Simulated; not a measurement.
# B6Pu, r2SCAN: a self-consistent calculation at fixed positions

Program: an electronic-structure code (development build), plane waves with its own PAW datasets. The cell matches entry 2310112 of the Crystallography Open Database, at 1.041 times its volume per atom.

## Input

Lengths are in Å, energies in eV and positions fractional. Keys for the starting density, mixing and convergence are left out.

```yaml
crystal:
  lattice:
    - [4.19549676, 0.0, 0.0]
    - [0.0, 4.19549676, 0.0]
    - [0.0, 0.0, 4.19549676]
  atoms:
    - { symbol: B, position: [0.207, 0.5, 0.5] }
    - { symbol: B, position: [0.5, 0.207, 0.5] }
    - { symbol: B, position: [0.793, 0.5, 0.5] }
    - { symbol: B, position: [0.5, 0.793, 0.5] }
    - { symbol: B, position: [0.5, 0.5, 0.207] }
    - { symbol: B, position: [0.5, 0.5, 0.793] }
    - { symbol: Pu, position: [0.0, 0.0, 0.0] }
kpoints:
  mp_grid: { grid: [4, 4, 4], shift: [0.5, 0.5, 0.5] }
magnetization:
  spin_polarized: true
scf:
  occupations: { method: fermi_dirac }
hamiltonian:
  pseudopotentials: { kind: paw }
  xc: r2scan
basis:
  ecutwfc: 500
```

## Result

- Free energy: -16021.0805 eV per cell, -2288.7258 eV per atom (its zero depends on the PAW datasets)
- Energy extrapolated to zero smearing: -16021.0324 eV per cell
- Valence electrons: 34
- k-points at the start of the run: 32 (the crystal's symmetry wasn't imposed)
- Spin: collinear
- Total spin moment of the cell: about 5.4 μB

Electrons near each atom are the smooth valence density's integral over a sphere (radii in Å: B 1.15, Pu 1.40). The spheres may overlap, only waves up to 11 Å⁻¹ are summed, and the values aren't ionic charges. The spin moments are the program's own, from other spheres that don't overlap.

| Atom | Electrons | Spin moment, μB |
|---|---|---|
| B 1 | 3.57 | -0.01 |
| B 2 | 3.57 | -0.01 |
| B 3 | 3.57 | -0.01 |
| B 4 | 3.57 | -0.01 |
| B 5 | 3.57 | -0.01 |
| B 6 | 3.57 | -0.01 |
| Pu 7 | 13.19 | 5.16 |

Long-wave Fourier components of the smooth valence density, as the integral over the cell of the density times exp(-iG·r), in electrons:

| h k l | d, Å | Re | Im |
|---|---|---|---|
| 0 0 1 | 4.196 | 3.32 | 0.00 |
| 0 1 0 | 4.196 | 3.32 | 0.00 |
| 1 0 0 | 4.196 | 3.32 | 0.00 |
| 0 1 1 | 2.967 | 8.68 | 0.00 |
| 0 1 -1 | 2.967 | 8.68 | 0.00 |
| 1 0 1 | 2.967 | 8.68 | 0.00 |
| 1 0 -1 | 2.967 | 8.68 | 0.00 |
| 1 1 0 | 2.967 | 8.68 | 0.00 |
| 1 -1 0 | 2.967 | 8.68 | 0.00 |
| 1 1 1 | 2.422 | 7.03 | 0.00 |
| 1 1 -1 | 2.422 | 7.03 | 0.00 |
| 1 -1 1 | 2.422 | 7.03 | 0.00 |
| 1 -1 -1 | 2.422 | 7.03 | 0.00 |
| 0 0 2 | 2.098 | 5.54 | 0.00 |

This state isn't known to be the ground state. An open f shell has many self-consistent states, and a run often ends in a higher one.
